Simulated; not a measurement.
# Rh3Zn, a composed functional: a self-consistent calculation at fixed positions

Program: an electronic-structure code (development build), plane waves with its own PAW datasets. The cell is a known structure type with other elements put in, then strained and with its atoms displaced. It was generated, and needn't be a real material.

## Input

Lengths are in Å, energies in eV and positions fractional. Keys for the starting density, mixing and convergence are left out.

```yaml
crystal:
  lattice:
    - [3.87719, 0.116564, 0.019433]
    - [0.116564, 3.804363, 0.105627]
    - [0.019433, 0.105627, 3.846732]
  atoms:
    - { symbol: Rh, position: [0.003283, 0.468113, 0.461255], spin: 1.0 }
    - { symbol: Rh, position: [0.437192, 0.0079, 0.561371], spin: -1.0 }
    - { symbol: Rh, position: [0.468777, 0.492561, 0.047895], spin: 1.0 }
    - { symbol: Zn, position: [0.923144, 0.022594, 0.982479], spin: 0.0 }
kpoints:
  mp_grid: { grid: [5, 5, 5], shift: [0, 0, 0] }
magnetization:
  spin_polarized: true
scf:
  occupations: { method: fermi_dirac }
hamiltonian:
  pseudopotentials: { kind: paw }
  xc: { exchange: pbe, correlation: pbe, exx: { coeff: 0.347 } }
basis:
  ecutwfc: 420
```

## Result

- Free energy: -22532.8936 eV per cell, -5633.2234 eV per atom (its zero depends on the PAW datasets)
- Energy extrapolated to zero smearing: -22532.8899 eV per cell
- Valence electrons: 63
- k-points at the start of the run: 63
- Spin: collinear
- Total spin moment of the cell: about 3.7 μB

Electrons near each atom are the smooth valence density's integral over a sphere (radii in Å: Rh 1.40, Zn 1.40). The spheres may overlap, only waves up to 11 Å⁻¹ are summed, and the values aren't ionic charges. The spin moments are the program's own, from other spheres that don't overlap.

| Atom | Electrons | Spin moment, μB |
|---|---|---|
| Rh 1 | 16.52 | 1.24 |
| Rh 2 | 16.46 | 1.21 |
| Rh 3 | 16.45 | 1.28 |
| Zn 4 | 11.63 | -0.03 |

Long-wave Fourier components of the smooth valence density, as its integral over the cell times exp(-iG·r), in electrons:

| h k l | d, Å | Re | Im |
|---|---|---|---|
| 1 0 0 | 3.872 | -3.06 | -3.21 |
| 0 0 1 | 3.842 | -2.50 | -0.99 |
| 0 1 0 | 3.795 | -2.97 | -5.09 |
| 1 1 0 | 2.796 | -1.92 | -0.06 |
| 0 1 1 | 2.777 | -1.64 | 10.8 |
| 1 0 1 | 2.738 | -2.90 | 3.45 |
| 1 0 -1 | 2.717 | -3.69 | 7.70 |
| 1 -1 0 | 2.632 | -2.15 | 4.00 |
| 0 1 -1 | 2.629 | -0.83 | -8.75 |
| 1 1 1 | 2.312 | 30.2 | 5.69 |
| 1 1 -1 | 2.213 | 26.8 | 10.2 |
| 1 -1 -1 | 2.205 | 24.9 | 8.92 |
| 1 -1 1 | 2.139 | 27.0 | 4.03 |
| 2 0 0 | 1.936 | 20.1 | 11.7 |

This state isn't known to be the ground state.
